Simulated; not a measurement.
# Ru4F12, a composed functional: a self-consistent calculation at fixed positions

Program: an electronic-structure code (development build), plane waves with its own PAW datasets. The cell is strained, with displaced atoms. It was generated, and needn't be a real material.

## Input

Lengths are in Å, energies in eV and positions fractional. Keys for the starting density, mixing and convergence are left out.

```yaml
crystal:
  lattice:
    - [2.248924, -4.389923, -0.096586]
    - [5.556874, 2.807418, -4.165487]
    - [3.226259, 1.771939, 4.283454]
  atoms:
    - { symbol: Ru, position: [0.984796, 0.001197, 0.999737] }
    - { symbol: Ru, position: [0.504738, 0.509522, 0.49716] }
    - { symbol: Ru, position: [0.500582, 0.985438, 0.511997] }
    - { symbol: Ru, position: [0.01369, 0.49126, 0.986764] }
    - { symbol: F, position: [0.674074, 0.244026, 0.481548] }
    - { symbol: F, position: [0.154744, 0.751887, 0.99139] }
    - { symbol: F, position: [0.188136, 0.07894, 0.651134] }
    - { symbol: F, position: [0.684182, 0.576001, 0.18724] }
    - { symbol: F, position: [0.179246, 0.428763, 0.330573] }
    - { symbol: F, position: [0.686497, 0.904109, 0.840654] }
    - { symbol: F, position: [0.840997, 0.256772, 0.011319] }
    - { symbol: F, position: [0.322965, 0.740251, 0.487215] }
    - { symbol: F, position: [0.337972, 0.428151, 0.825902] }
    - { symbol: F, position: [0.840296, 0.923556, 0.33717] }
    - { symbol: F, position: [0.341795, 0.075945, 0.175857] }
    - { symbol: F, position: [0.844452, 0.568285, 0.686033] }
kpoints:
  mp_grid: { grid: [4, 3, 3], shift: [0.5, 0.5, 0.5] }
magnetization:
  spin_polarized: false
scf:
  occupations: { method: cold, width: 0.0168 }
  lower_state_search: "off"
hamiltonian:
  pseudopotentials: { kind: paw }
  xc: { exchange: slater, correlation: none }
basis:
  ecutwfc: 420
```

## Result

- Free energy: -31884.9209 eV per cell, -1992.8076 eV per atom (its zero depends on the PAW datasets)
- Energy extrapolated to zero smearing: -31884.9210 eV per cell
- Valence electrons: 148
- k-points at the start of the run: 18
- Spin: not polarised

Electrons near each atom are the smooth valence density's integral over a sphere (radii in Å: Ru 1.40, F 0.96). The spheres may overlap, only waves up to 11 Å⁻¹ are summed, and the values aren't ionic charges.

| Atom | Electrons |
|---|---|
| Ru 1 | 15.10 |
| Ru 2 | 15.24 |
| Ru 3 | 15.15 |
| Ru 4 | 15.36 |
| F 5 | 6.59 |
| F 6 | 6.63 |
| F 7 | 6.64 |
| F 8 | 6.63 |
| F 9 | 6.65 |
| F 10 | 6.68 |
| F 11 | 6.66 |
| F 12 | 6.66 |
| F 13 | 6.66 |
| F 14 | 6.62 |
| F 15 | 6.61 |
| F 16 | 6.70 |

Long-wave Fourier components of the smooth valence density, as its integral over the cell times exp(-iG·r), in electrons:

| h k l | d, Å | Re | Im |
|---|---|---|---|
| 0 1 0 | 7.436 | -1.16 | 1.91 |
| 0 0 1 | 5.604 | -0.94 | -0.11 |
| 1 0 0 | 4.930 | 1.46 | 0.53 |
| 0 1 1 | 4.758 | -1.87 | -2.49 |
| 0 1 -1 | 4.237 | 0.82 | -0.61 |
| 1 1 0 | 4.146 | 0.70 | 0.75 |
| 1 -1 0 | 4.072 | -1.41 | 2.86 |
| 1 0 -1 | 3.769 | 44.6 | 0.49 |
| 0 2 0 | 3.718 | 46.9 | 1.73 |
| 1 0 1 | 3.637 | 45.5 | 2.66 |
| 1 -1 -1 | 3.454 | 0.15 | 1.55 |
| 1 1 1 | 3.394 | -1.66 | -0.21 |
| 0 2 1 | 3.285 | -2.59 | 4.51 |
| 1 1 -1 | 3.276 | -1.01 | 5.92 |

This state isn't known to be the ground state.
